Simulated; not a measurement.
# CaNi3, r2SCAN: a self-consistent calculation at fixed positions

Program: an electronic-structure code (development build), plane waves with its own PAW datasets. The system is an isolated atom, molecule or cluster in a periodic box.

## Input

Lengths are in Å, energies in eV and positions fractional. Keys for the starting density, mixing and convergence are left out.

```yaml
crystal:
  lattice:
    - [13.409948, 0.0, 0.0]
    - [0.0, 13.409948, 0.0]
    - [0.0, 0.0, 13.409948]
  atoms:
    - { symbol: Ca, position: [0.5, 0.5, 0.5] }
    - { symbol: Ni, position: [0.5, 0.723644034, 0.5], spin: 2 }
    - { symbol: Ni, position: [0.34165673, 0.319224443, 0.5], spin: 2 }
    - { symbol: Ni, position: [0.65834327, 0.319224443, 0.5], spin: 2 }
kpoints:
  mp_grid: { grid: [1, 1, 1], shift: [0.0, 0.0, 0.0] }
magnetization:
  spin_polarized: true
scf:
  occupations: { method: fermi_dirac, width: 0.0145 }
hamiltonian:
  pseudopotentials: { kind: paw }
  xc: r2scan
basis:
  ecutwfc: 500
```

## Result

- Free energy: -19345.8915 eV per cell, -4836.4729 eV per atom (its zero depends on the PAW datasets)
- Energy extrapolated to zero smearing: -19345.8846 eV per cell
- Valence electrons: 64
- k-points at the start of the run: 1
- Spin: collinear
- Total spin moment of the cell: about 4.0 μB

Electrons near each atom are the smooth valence density's integral over a sphere (radii in Å: Ca 1.40, Ni 1.38). The spheres may overlap, only waves up to 11 Å⁻¹ are summed, and the values aren't ionic charges. The spin moments are the program's own, from other spheres that don't overlap.

| Atom | Electrons | Spin moment, μB |
|---|---|---|
| Ca 1 | 8.23 | -0.08 |
| Ni 2 | 16.93 | 1.24 |
| Ni 3 | 16.85 | 1.44 |
| Ni 4 | 16.85 | 1.44 |

Long-wave Fourier components of the smooth valence density, as its integral over the cell times exp(-iG·r), in electrons:

| h k l | d, Å | Re | Im |
|---|---|---|---|
| 0 0 1 | 13.410 | -62.7 | 0.00 |
| 0 1 0 | 13.410 | -27.2 | -14.7 |
| 1 0 0 | 13.410 | -46.5 | 0.00 |
| 0 1 1 | 9.482 | 26.6 | 14.4 |
| 0 1 -1 | 9.482 | 26.6 | 14.4 |
| 1 0 1 | 9.482 | 45.5 | 0.00 |
| 1 0 -1 | 9.482 | 45.5 | 0.00 |
| 1 1 0 | 9.482 | 19.8 | 0.03 |
| 1 -1 0 | 9.482 | 19.8 | -0.03 |
| 1 1 1 | 7.742 | -19.4 | -0.04 |
| 1 1 -1 | 7.742 | -19.4 | -0.04 |
| 1 -1 1 | 7.742 | -19.4 | 0.04 |
| 1 -1 -1 | 7.742 | -19.4 | 0.04 |
| 0 0 2 | 6.705 | 59.1 | 0.00 |

A later search on this cell and these settings reached a state 1.3 meV per atom lower, so the state above isn't the ground state.
